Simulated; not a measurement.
# Pb6Dy2, r2SCAN: a self-consistent calculation at fixed positions

Program: an electronic-structure code (development build), plane waves with its own PAW datasets. The cell is a crystal's, with a point defect. It was generated, and needn't be a real material.

## Input

Lengths are in Å, energies in eV and positions fractional. Keys for the starting density, mixing and convergence are left out.

```yaml
crystal:
  lattice:
    - [9.55973, -0.012475, 0.014527]
    - [-0.006238, 4.763961, 0.007688]
    - [0.007263, 0.007688, 4.781357]
  atoms:
    - { symbol: Pb, position: [0.006118, 0.475127, 0.519773] }
    - { symbol: Pb, position: [0.493161, 0.459309, 0.540091] }
    - { symbol: Dy, position: [0.252912, 0.958376, 0.500699] }
    - { symbol: Pb, position: [0.767407, 0.954031, 0.5936] }
    - { symbol: Pb, position: [0.240712, 0.489176, 0.99367] }
    - { symbol: Pb, position: [0.754216, 0.494065, 0.025256] }
    - { symbol: Dy, position: [0.987436, 0.992186, 0.001799] }
    - { symbol: Pb, position: [0.499669, 0.021233, 0.977209] }
kpoints:
  mp_grid: { grid: [2, 4, 4], shift: [0.5, 0.0, 0.5] }
magnetization:
  spin_polarized: false
scf:
  occupations: { method: fermi_dirac, width: 0.0195 }
  lower_state_search: standard
hamiltonian:
  pseudopotentials: { kind: paw }
  xc: r2scan
basis:
  ecutwfc: 500
```

## Result

- Free energy: -92753.1929 eV per cell, -11594.1491 eV per atom (its zero depends on the PAW datasets)
- Energy extrapolated to zero smearing: -92753.1596 eV per cell
- Valence electrons: 124
- k-points at the start of the run: 16
- Spin: not polarised

Electrons near each atom are the smooth valence density's integral over a sphere (radii in Å: Pb 1.40, Dy 1.40). The spheres may overlap, only waves up to 11 Å⁻¹ are summed, and the values aren't ionic charges.

| Atom | Electrons |
|---|---|
| Pb 1 | 12.16 |
| Pb 2 | 12.10 |
| Dy 3 | 17.85 |
| Pb 4 | 12.13 |
| Pb 5 | 12.15 |
| Pb 6 | 12.10 |
| Dy 7 | 17.91 |
| Pb 8 | 12.08 |

Long-wave Fourier components of the smooth valence density, as its integral over the cell times exp(-iG·r), in electrons:

| h k l | d, Å | Re | Im |
|---|---|---|---|
| 1 0 0 | 9.560 | 7.97 | -5.50 |
| 0 0 1 | 4.781 | 1.95 | 10.0 |
| 2 0 0 | 4.780 | 0.08 | 4.90 |
| 0 1 0 | 4.764 | 10.3 | 1.11 |
| 1 0 1 | 4.282 | 2.17 | 6.80 |
| 1 0 -1 | 4.271 | 8.72 | 11.2 |
| 1 -1 0 | 4.268 | 4.52 | -6.54 |
| 1 1 0 | 4.259 | 5.76 | -0.11 |
| 2 0 1 | 3.385 | 7.94 | 0.19 |
| 0 1 1 | 3.380 | 0.91 | 0.06 |
| 2 -1 0 | 3.379 | 1.80 | 13.8 |
| 2 0 -1 | 3.375 | 10.1 | -1.00 |
| 2 1 0 | 3.370 | 0.38 | -3.91 |
| 0 1 -1 | 3.369 | 1.95 | -7.01 |

This state isn't known to be the ground state.
